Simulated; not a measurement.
# Li2As2S4, PBEsol: a self-consistent calculation at fixed positions

Program: an electronic-structure code (development build), plane waves with its own PAW datasets. The cell is a known structure type with other elements put in, then strained and with its atoms displaced. It was generated, and needn't be a real material.

## Input

Lengths are in Å, energies in eV and positions fractional. Keys for the starting density, mixing and convergence are left out.

```yaml
crystal:
  lattice:
    - [5.497378, 0.099102, 0.009991]
    - [-0.046616, 5.463928, 0.051188]
    - [-0.074961, -0.211621, 5.490861]
  atoms:
    - { symbol: Li, position: [0.28284, 0.730649, 0.04088] }
    - { symbol: Li, position: [0.712971, 0.280405, 0.930197] }
    - { symbol: As, position: [0.20231, 0.215003, 0.446951] }
    - { symbol: As, position: [0.800682, 0.758452, 0.53104] }
    - { symbol: S, position: [0.232427, 0.740413, 0.496268] }
    - { symbol: S, position: [0.751139, 0.227728, 0.478442] }
    - { symbol: S, position: [0.238935, 0.244013, 0.023799] }
    - { symbol: S, position: [0.746657, 0.740966, 0.946386] }
kpoints:
  mp_grid: { grid: [4, 4, 4], shift: [0.5, 0.0, 0.5] }
magnetization:
  spin_polarized: false
scf:
  occupations: { method: fermi_dirac }
  lower_state_search: "off"
hamiltonian:
  pseudopotentials: { kind: paw }
  xc: pbesol
basis:
  ecutwfc: 420
```

## Result

- Free energy: -13575.9224 eV per cell, -1696.9903 eV per atom (its zero depends on the PAW datasets)
- Energy extrapolated to zero smearing: -13575.9155 eV per cell
- Valence electrons: 60
- k-points at the start of the run: 32
- Spin: not polarised

Electrons near each atom are the smooth valence density's integral over a sphere (radii in Å: Li 1.40, As 1.40, S 1.32). The spheres may overlap, only waves up to 11 Å⁻¹ are summed, and the values aren't ionic charges.

| Atom | Electrons |
|---|---|
| Li 1 | 2.56 |
| Li 2 | 2.59 |
| As 3 | 13.73 |
| As 4 | 13.82 |
| S 5 | 5.22 |
| S 6 | 5.18 |
| S 7 | 5.21 |
| S 8 | 5.25 |

Long-wave Fourier components of the smooth valence density, as the integral over the cell of the density times exp(-iG·r), in electrons:

| h k l | d, Å | Re | Im |
|---|---|---|---|
| 1 0 0 | 5.498 | 7.58 | -0.02 |
| 0 0 1 | 5.493 | -20.4 | -1.18 |
| 0 1 0 | 5.462 | 3.02 | 0.35 |
| 0 1 -1 | 3.930 | 2.78 | 0.20 |
| 1 0 -1 | 3.910 | 0.68 | -0.03 |
| 1 1 0 | 3.893 | -16.5 | -1.20 |
| 1 0 1 | 3.862 | -16.2 | -1.22 |
| 1 -1 0 | 3.857 | 18.5 | -1.93 |
| 0 1 1 | 3.818 | -10.4 | -1.68 |
| 1 1 -1 | 3.221 | 12.4 | -0.74 |
| 1 -1 1 | 3.174 | -10.1 | 0.73 |
| 1 -1 -1 | 3.139 | -12.9 | 2.21 |
| 1 1 1 | 3.133 | 8.03 | 0.17 |
| 2 0 0 | 2.749 | -27.1 | -0.65 |

This state isn't known to be the ground state.
